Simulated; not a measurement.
# Pd4O2Ca4, a composed functional: a self-consistent calculation at fixed positions

Program: an electronic-structure code (development build), plane waves with its own PAW datasets. The cell is a known structure type with other elements put in, at an estimated volume. It was generated, and needn't be a real material.

## Input

Lengths are in Å, energies in eV and positions fractional. Keys for the starting density, mixing and convergence are left out.

```yaml
crystal:
  lattice:
    - [0.0, 5.66511, 0.0]
    - [4.920097, -2.832555, 0.0]
    - [1.6513, 0.0, -7.424017]
  atoms:
    - { symbol: Pd, position: [0.25821, 0.2537, 0.99652] }
    - { symbol: Pd, position: [0.00451, 0.7463, 0.50348] }
    - { symbol: Pd, position: [0.74179, 0.7463, 0.00348] }
    - { symbol: Pd, position: [0.99549, 0.2537, 0.49652] }
    - { symbol: O, position: [0.11899, 0.0, 0.75] }
    - { symbol: O, position: [0.88101, 0.0, 0.25] }
    - { symbol: Ca, position: [0.48, 0.6998, 0.64933] }
    - { symbol: Ca, position: [0.7802, 0.3002, 0.85067] }
    - { symbol: Ca, position: [0.52, 0.3002, 0.35067] }
    - { symbol: Ca, position: [0.2198, 0.6998, 0.14933] }
kpoints:
  mp_grid: { grid: [4, 4, 3], shift: [0.0, 0.0, 0.0] }
magnetization:
  spin_polarized: false
scf:
  occupations: { method: fermi_dirac }
  lower_state_search: "off"
hamiltonian:
  pseudopotentials: { kind: paw }
  xc: { exchange: r2scan, correlation: pbesol }
basis:
  ecutwfc: 500
```

## Result

- Free energy: -36416.0052 eV per cell, -3641.6005 eV per atom (its zero depends on the PAW datasets)
- Energy extrapolated to zero smearing: -36415.9463 eV per cell
- Valence electrons: 124
- k-points at the start of the run: 17
- Spin: not polarised

Electrons near each atom are the smooth valence density's integral over a sphere (radii in Å: Pd 1.40, O 0.95, Ca 1.40). The spheres may overlap, only waves up to 11 Å⁻¹ are summed, and the values aren't ionic charges.

| Atom | Electrons |
|---|---|
| Pd 1 | 17.26 |
| Pd 2 | 17.26 |
| Pd 3 | 17.26 |
| Pd 4 | 17.26 |
| O 5 | 5.44 |
| O 6 | 5.44 |
| Ca 7 | 8.41 |
| Ca 8 | 8.41 |
| Ca 9 | 8.41 |
| Ca 10 | 8.41 |

Long-wave Fourier components of the smooth valence density, as its integral over the cell times exp(-iG·r), in electrons:

| h k l | d, Å | Re | Im |
|---|---|---|---|
| 1 0 0 | 4.880 | 24.7 | 0.00 |
| 1 -1 0 | 4.880 | 24.7 | 0.00 |
| 0 1 0 | 4.803 | -0.16 | 0.00 |
| 1 0 1 | 4.301 | -22.8 | 0.00 |
| 1 -1 -1 | 4.301 | 22.8 | 0.00 |
| 1 0 -1 | 3.886 | -18.5 | 0.00 |
| 1 -1 1 | 3.886 | 18.5 | 0.00 |
| 0 0 2 | 3.712 | 36.0 | 0.00 |
| 0 1 2 | 3.305 | 15.3 | 0.00 |
| 1 0 2 | 3.125 | 7.46 | 0.00 |
| 1 -1 -2 | 3.125 | 7.46 | 0.00 |
| 2 -1 0 | 2.833 | -4.72 | 0.00 |
| 1 0 -2 | 2.809 | 27.4 | 0.00 |
| 1 -1 2 | 2.809 | 27.4 | 0.00 |

This state isn't known to be the ground state.
